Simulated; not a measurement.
# B3LiEu4O6, PBE: a self-consistent calculation at fixed positions

Program: an electronic-structure code (development build), plane waves with its own PAW datasets. The cell is a known structure type with other elements put in, then strained and with its atoms displaced. It was generated, and needn't be a real material.

## Input

Lengths are in Å, energies in eV and positions fractional. Keys for the starting density, mixing and convergence are left out.

```yaml
crystal:
  lattice:
    - [-3.864798, 3.719663, 3.784356]
    - [3.767823, -3.807032, 3.77475]
    - [3.829697, 3.771931, -3.871725]
  atoms:
    - { symbol: B, position: [0.005062, 0.501954, 0.496015] }
    - { symbol: B, position: [0.521892, 0.036205, 0.521983] }
    - { symbol: B, position: [0.51486, 0.511623, 0.003818] }
    - { symbol: Li, position: [0.006258, 0.989467, 0.005914] }
    - { symbol: Eu, position: [0.497421, 0.480622, 0.487998] }
    - { symbol: Eu, position: [0.500652, 0.008315, 0.015132] }
    - { symbol: Eu, position: [0.00455, 0.005534, 0.50318] }
    - { symbol: Eu, position: [0.017585, 0.509187, 0.008374] }
    - { symbol: O, position: [0.99893, 0.306128, 0.306609] }
    - { symbol: O, position: [0.299541, 0.003413, 0.324004] }
    - { symbol: O, position: [0.997771, 0.699219, 0.688622] }
    - { symbol: O, position: [0.686082, 0.989166, 0.696784] }
    - { symbol: O, position: [0.309903, 0.322659, 0.004726] }
    - { symbol: O, position: [0.685646, 0.694767, 0.992193] }
kpoints:
  mp_grid: { grid: [4, 4, 4], shift: [0.0, 0.0, 0.0] }
magnetization:
  spin_polarized: false
scf:
  occupations: { method: fermi_dirac }
  lower_state_search: "off"
hamiltonian:
  pseudopotentials: { kind: paw }
  xc: pbe
basis:
  ecutwfc: 420
```

## Result

- Free energy: -39124.0385 eV per cell, -2794.5742 eV per atom (its zero depends on the PAW datasets)
- Energy extrapolated to zero smearing: -39122.4334 eV per cell
- Valence electrons: 116
- k-points at the start of the run: 36
- Spin: not polarised

Electrons near each atom are the smooth valence density's integral over a sphere (radii in Å: B 1.15, Li 1.40, Eu 1.40, O 0.95). The spheres may overlap, only waves up to 11 Å⁻¹ are summed, and the values aren't ionic charges.

| Atom | Electrons |
|---|---|
| B 1 | 3.51 |
| B 2 | 3.56 |
| B 3 | 3.75 |
| Li 4 | 2.70 |
| Eu 5 | 14.74 |
| Eu 6 | 14.73 |
| Eu 7 | 14.73 |
| Eu 8 | 14.73 |
| O 9 | 5.74 |
| O 10 | 5.74 |
| O 11 | 5.69 |
| O 12 | 5.70 |
| O 13 | 5.70 |
| O 14 | 5.78 |

Long-wave Fourier components of the smooth valence density, as its integral over the cell times exp(-iG·r), in electrons:

| h k l | d, Å | Re | Im |
|---|---|---|---|
| 1 0 -1 | 5.427 | 3.26 | -1.29 |
| 0 1 -1 | 5.383 | 3.28 | 1.59 |
| 1 -1 0 | 5.359 | 3.95 | -1.23 |
| 0 0 1 | 5.307 | 2.71 | -2.28 |
| 0 1 0 | 5.289 | 3.13 | -1.75 |
| 1 0 0 | 5.258 | 2.94 | -1.68 |
| 1 -1 -1 | 3.798 | -26.5 | 1.72 |
| 1 1 -1 | 3.778 | -26.3 | 1.40 |
| 1 -1 1 | 3.745 | -26.4 | 3.29 |
| 1 1 -2 | 3.129 | -13.1 | -0.84 |
| 1 0 -2 | 3.120 | -12.5 | -1.18 |
| 2 -1 -1 | 3.115 | -11.9 | -0.06 |
| 0 1 -2 | 3.097 | -12.4 | 0.94 |
| 1 -2 1 | 3.090 | -12.5 | -2.38 |

This state isn't known to be the ground state.
